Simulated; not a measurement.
# B4U2, PBE: a self-consistent calculation at fixed positions

Program: an electronic-structure code (development build), plane waves with its own PAW datasets. The cell matches entry 1510847 of the Crystallography Open Database, at 1.038 times its volume per atom.

## Input

Lengths are in Å, energies in eV and positions fractional. Keys for the starting density, mixing and convergence are left out.

```yaml
crystal:
  lattice:
    - [3.16861768, 0.0, 0.0]
    - [-3.16861768, 5.4882078, 0.0]
    - [0.0, 0.0, 4.03821595]
  atoms:
    - { symbol: B, position: [0.3333, 0.33335, 0.5] }
    - { symbol: B, position: [0.3333, 0.83335, 0.5] }
    - { symbol: B, position: [0.6666, 0.16665, 0.5] }
    - { symbol: B, position: [0.6666, 0.66665, 0.5] }
    - { symbol: U, position: [0.0, 0.0, 0.0] }
    - { symbol: U, position: [0.0, 0.5, 0.0] }
kpoints:
  mp_grid: { grid: [7, 4, 5], shift: [0.5, 0.0, 0.0] }
magnetization:
  spin_polarized: true
scf:
  occupations: { method: fermi_dirac, width: 0.0451 }
hamiltonian:
  pseudopotentials: { kind: paw }
  xc: pbe
basis:
  ecutwfc: 420
```

## Result

- Free energy: -28808.1061 eV per cell, -4801.3510 eV per atom (its zero depends on the PAW datasets)
- Energy extrapolated to zero smearing: -28808.0841 eV per cell
- Valence electrons: 40
- k-points at the start of the run: 45
- Spin: collinear, with every site's spin moment under 0.01 μB

Electrons near each atom are the smooth valence density's integral over a sphere (radii in Å: B 1.15, U 1.40). The spheres may overlap, only waves up to 11 Å⁻¹ are summed, and the values aren't ionic charges.

| Atom | Electrons |
|---|---|
| B 1 | 3.16 |
| B 2 | 3.16 |
| B 3 | 3.16 |
| B 4 | 3.16 |
| U 5 | 11.16 |
| U 6 | 11.16 |

Long-wave Fourier components of the smooth valence density, as the integral over the cell of the density times exp(-iG·r), in electrons:

| h k l | d, Å | Re | Im |
|---|---|---|---|
| 0 0 1 | 4.038 | 8.33 | 0.00 |
| 0 2 0 | 2.744 | 6.63 | 0.00 |
| 1 0 0 | 2.744 | 6.62 | 0.00 |
| 1 -2 0 | 2.744 | 6.62 | 0.00 |
| 0 2 1 | 2.270 | 7.31 | 0.00 |
| 0 2 -1 | 2.270 | 7.31 | 0.00 |
| 1 0 1 | 2.270 | 7.31 | 0.00 |
| 1 0 -1 | 2.270 | 7.31 | 0.00 |
| 1 -2 1 | 2.270 | 7.31 | 0.00 |
| 1 -2 -1 | 2.270 | 7.31 | 0.00 |
| 0 0 2 | 2.019 | 6.05 | 0.00 |
| 0 2 2 | 1.626 | 1.00 | 0.00 |
| 0 2 -2 | 1.626 | 1.00 | 0.00 |
| 1 0 2 | 1.626 | 1.00 | 0.00 |

This state isn't known to be the ground state. An open f shell has many self-consistent states, and a run often ends in a higher one.
